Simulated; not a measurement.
# Br4Rb2I2Pd, a composed functional: a self-consistent calculation at fixed positions

Program: an electronic-structure code (development build), plane waves with its own PAW datasets. The cell is a slab in vacuum. It was generated, and needn't be a real material.

## Input

Lengths are in Å, energies in eV and positions fractional. Keys for the starting density, mixing and convergence are left out.

```yaml
crystal:
  lattice:
    - [7.37691, 0.0, 0.0]
    - [-2.545221, -6.842619, 0.0]
    - [0.0, 0.0, 21.72443883]
  atoms:
    - { symbol: Br, position: [0.374779, 0.085609, 0.44051334] }
    - { symbol: Br, position: [0.949781, 0.637972, 0.45056792] }
    - { symbol: Br, position: [0.27197, 0.404393, 0.60873558] }
    - { symbol: Br, position: [0.679537, 0.819016, 0.60329209] }
    - { symbol: Rb, position: [0.421941, 0.567973, 0.45661107] }
    - { symbol: Rb, position: [0.166684, 0.880979, 0.58681957] }
    - { symbol: I, position: [0.881958, 0.153209, 0.48423292] }
    - { symbol: I, position: [0.730781, 0.304794, 0.56396719] }
    - { symbol: Pd, position: [0.067237, 0.962624, 0.39126442] }
kpoints:
  mp_grid: { grid: [3, 3, 1], shift: [0.5, 0.0, 0.0] }
magnetization:
  spin_polarized: false
scf:
  occupations: { method: fermi_dirac }
  lower_state_search: "off"
hamiltonian:
  pseudopotentials: { kind: paw }
  xc: { exchange: r2scan, correlation: pbe }
efield:
  axis: 3
  dipole_correction: true
basis:
  ecutwfc: 500
```

## Result

- Free energy: -39770.4381 eV per cell, -4418.9376 eV per atom (its zero depends on the PAW datasets)
- Energy extrapolated to zero smearing: -39770.3148 eV per cell
- Valence electrons: 98
- k-points at the start of the run: 5
- Spin: not polarised

Electrons near each atom are the smooth valence density's integral over a sphere (radii in Å: Br 1.40, Rb 1.40, I 1.40, Pd 1.40). The spheres may overlap, only waves up to 11 Å⁻¹ are summed, and the values aren't ionic charges.

| Atom | Electrons |
|---|---|
| Br 1 | 6.16 |
| Br 2 | 6.08 |
| Br 3 | 6.00 |
| Br 4 | 5.99 |
| Rb 5 | 7.45 |
| Rb 6 | 7.45 |
| I 7 | 15.12 |
| I 8 | 15.09 |
| Pd 9 | 17.10 |

Long-wave Fourier components of the smooth valence density, as its integral over the cell times exp(-iG·r), in electrons:

| h k l | d, Å | Re | Im |
|---|---|---|---|
| 0 0 1 | 21.724 | -85.8 | -0.12 |
| 0 0 2 | 10.862 | 54.9 | 0.82 |
| 0 0 3 | 7.242 | -18.5 | -2.14 |
| 1 0 0 | 6.914 | 19.5 | 5.69 |
| 0 1 0 | 6.843 | 16.9 | -11.2 |
| 1 0 1 | 6.588 | -23.7 | -17.2 |
| 1 0 -1 | 6.588 | -9.39 | 2.42 |
| 0 1 1 | 6.527 | -9.49 | 1.41 |
| 0 1 -1 | 6.527 | -17.6 | 22.5 |
| 1 -1 0 | 6.026 | 4.33 | -5.19 |
| 1 0 2 | 5.833 | 21.5 | 26.1 |
| 1 0 -2 | 5.833 | -2.98 | -3.43 |
| 1 -1 1 | 5.807 | -7.47 | -5.73 |
| 1 -1 -1 | 5.807 | 5.04 | 11.7 |

This state isn't known to be the ground state.
